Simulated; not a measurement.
# Co10Gd2, PBE: a self-consistent calculation at fixed positions

Program: an electronic-structure code (development build), plane waves with its own PAW datasets. The cell matches entry 1524812 of the Crystallography Open Database, at 1.043 times its volume per atom.

## Input

Lengths are in Å, energies in eV and positions fractional. Keys for the starting density, mixing and convergence are left out.

```yaml
crystal:
  lattice:
    - [10.05927925, 0.0, 0.0]
    - [-2.51481981, 4.35579974, 0.0]
    - [0.0, 0.0, 4.04500655]
  atoms:
    - { symbol: Co, position: [0.25, 0.0, 0.5] }
    - { symbol: Co, position: [0.75, 0.0, 0.5] }
    - { symbol: Co, position: [0.25, 0.5, 0.5] }
    - { symbol: Co, position: [0.75, 0.5, 0.5] }
    - { symbol: Co, position: [0.0, 0.5, 0.5] }
    - { symbol: Co, position: [0.5, 0.5, 0.5] }
    - { symbol: Co, position: [0.16665, 0.6667, 0.0] }
    - { symbol: Co, position: [0.66665, 0.6667, 0.0] }
    - { symbol: Co, position: [0.3333, 0.3333, 0.0] }
    - { symbol: Co, position: [0.8333, 0.3333, 0.0] }
    - { symbol: Gd, position: [0.0, 0.0, 0.0] }
    - { symbol: Gd, position: [0.5, 0.0, 0.0] }
kpoints:
  mp_grid: { grid: [2, 4, 5], shift: [0.0, 0.0, 0.5] }
magnetization:
  spin_polarized: true
scf:
  occupations: { method: fermi_dirac }
hamiltonian:
  pseudopotentials: { kind: paw }
  xc: pbe
basis:
  ecutwfc: 420
```

## Result

- Free energy: -69927.2871 eV per cell, -5827.2739 eV per atom (its zero depends on the PAW datasets)
- Energy extrapolated to zero smearing: -69926.9975 eV per cell
- Valence electrons: 206
- k-points at the start of the run: 18
- Spin: collinear

Electrons near each atom are the smooth valence density's integral over a sphere (radii in Å: Co 1.39, Gd 1.40). The spheres may overlap, only waves up to 11 Å⁻¹ are summed, and the values aren't ionic charges. The spin moments are the program's own, from other spheres that don't overlap.

| Atom | Electrons | Spin moment, μB |
|---|---|---|
| Co 1 | 16.79 | 1.66 |
| Co 2 | 16.79 | 1.66 |
| Co 3 | 16.79 | 1.66 |
| Co 4 | 16.79 | 1.66 |
| Co 5 | 16.79 | 1.66 |
| Co 6 | 16.79 | 1.66 |
| Co 7 | 16.73 | 1.60 |
| Co 8 | 16.73 | 1.60 |
| Co 9 | 16.73 | 1.61 |
| Co 10 | 16.73 | 1.61 |
| Gd 11 | 15.76 | -7.15 |
| Gd 12 | 15.76 | -7.15 |

Long-wave Fourier components of the smooth valence density, as its integral over the cell times exp(-iG·r), in electrons:

| h k l | d, Å | Re | Im |
|---|---|---|---|
| 0 1 0 | 4.356 | -31.5 | 0.00 |
| 2 0 0 | 4.356 | -31.5 | -0.01 |
| 2 -1 0 | 4.356 | -31.5 | -0.01 |
| 0 0 1 | 4.045 | -2.63 | 0.00 |
| 0 1 1 | 2.964 | 20.6 | 0.00 |
| 0 1 -1 | 2.964 | 20.6 | 0.00 |
| 2 0 1 | 2.964 | 20.6 | -0.01 |
| 2 0 -1 | 2.964 | 20.6 | -0.01 |
| 2 -1 1 | 2.964 | 20.6 | -0.01 |
| 2 -1 -1 | 2.964 | 20.6 | -0.01 |
| 2 1 0 | 2.515 | 40.1 | 0.01 |
| 2 -2 0 | 2.515 | 40.1 | 0.01 |
| 4 -1 0 | 2.515 | 40.1 | 0.03 |
| 0 2 0 | 2.178 | 55.4 | 0.00 |

This state isn't known to be the ground state.
